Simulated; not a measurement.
# GeCo4, PBE: a self-consistent calculation at fixed positions

Program: an electronic-structure code (development build), plane waves with its own PAW datasets. The cell is a crystal's, with a point defect. It was generated, and needn't be a real material.

## Input

Lengths are in Å, energies in eV and positions fractional. Keys for the starting density, mixing and convergence are left out.

```yaml
crystal:
  lattice:
    - [0.008332, 3.405781, 3.447755]
    - [3.42399, -0.003365, 3.459453]
    - [3.419978, 3.413467, 0.000647]
  atoms:
    - { symbol: Ge, position: [0.244898, 0.271783, 0.239249] }
    - { symbol: Co, position: [0.649508, 0.614109, 0.64146] }
    - { symbol: Co, position: [0.095036, 0.656426, 0.624297] }
    - { symbol: Co, position: [0.64735, 0.594357, 0.144876] }
    - { symbol: Co, position: [0.639135, 0.097596, 0.607022] }
kpoints:
  mp_grid: { grid: [5, 5, 5], shift: [0.0, 0.5, 0.0] }
magnetization:
  spin_polarized: false
scf:
  occupations: { method: fermi_dirac }
  lower_state_search: "off"
hamiltonian:
  pseudopotentials: { kind: paw }
  xc: pbe
basis:
  ecutwfc: 420
```

## Result

- Free energy: -24795.6748 eV per cell, -4959.1350 eV per atom (its zero depends on the PAW datasets)
- Energy extrapolated to zero smearing: -24795.4494 eV per cell
- Valence electrons: 82
- k-points at the start of the run: 63
- Spin: not polarised

Electrons near each atom are the smooth valence density's integral over a sphere (radii in Å: Ge 1.40, Co 1.39). The spheres may overlap, only waves up to 11 Å⁻¹ are summed, and the values aren't ionic charges.

| Atom | Electrons |
|---|---|
| Ge 1 | 12.63 |
| Co 2 | 16.79 |
| Co 3 | 16.83 |
| Co 4 | 16.74 |
| Co 5 | 16.81 |

Long-wave Fourier components of the smooth valence density, as its integral over the cell times exp(-iG·r), in electrons:

| h k l | d, Å | Re | Im |
|---|---|---|---|
| 0 1 0 | 3.965 | -20.1 | 9.94 |
| 1 1 1 | 3.960 | -16.4 | -12.0 |
| 0 0 1 | 3.959 | -20.5 | 7.60 |
| 1 0 0 | 3.947 | -13.8 | 14.6 |
| 1 1 0 | 3.453 | -11.7 | 1.09 |
| 0 1 1 | 3.418 | -17.9 | 0.41 |
| 1 0 1 | 3.411 | -12.3 | -1.29 |
| 1 2 1 | 2.434 | 8.88 | -4.99 |
| 0 1 -1 | 2.431 | 8.49 | -6.20 |
| 1 0 -1 | 2.425 | 8.39 | -5.01 |
| 2 1 1 | 2.423 | 8.95 | 0.47 |
| 1 1 2 | 2.416 | 8.58 | 9.01 |
| 1 -1 0 | 2.413 | 8.61 | -5.95 |
| 1 2 0 | 2.082 | 10.7 | 25.7 |

This state isn't known to be the ground state.
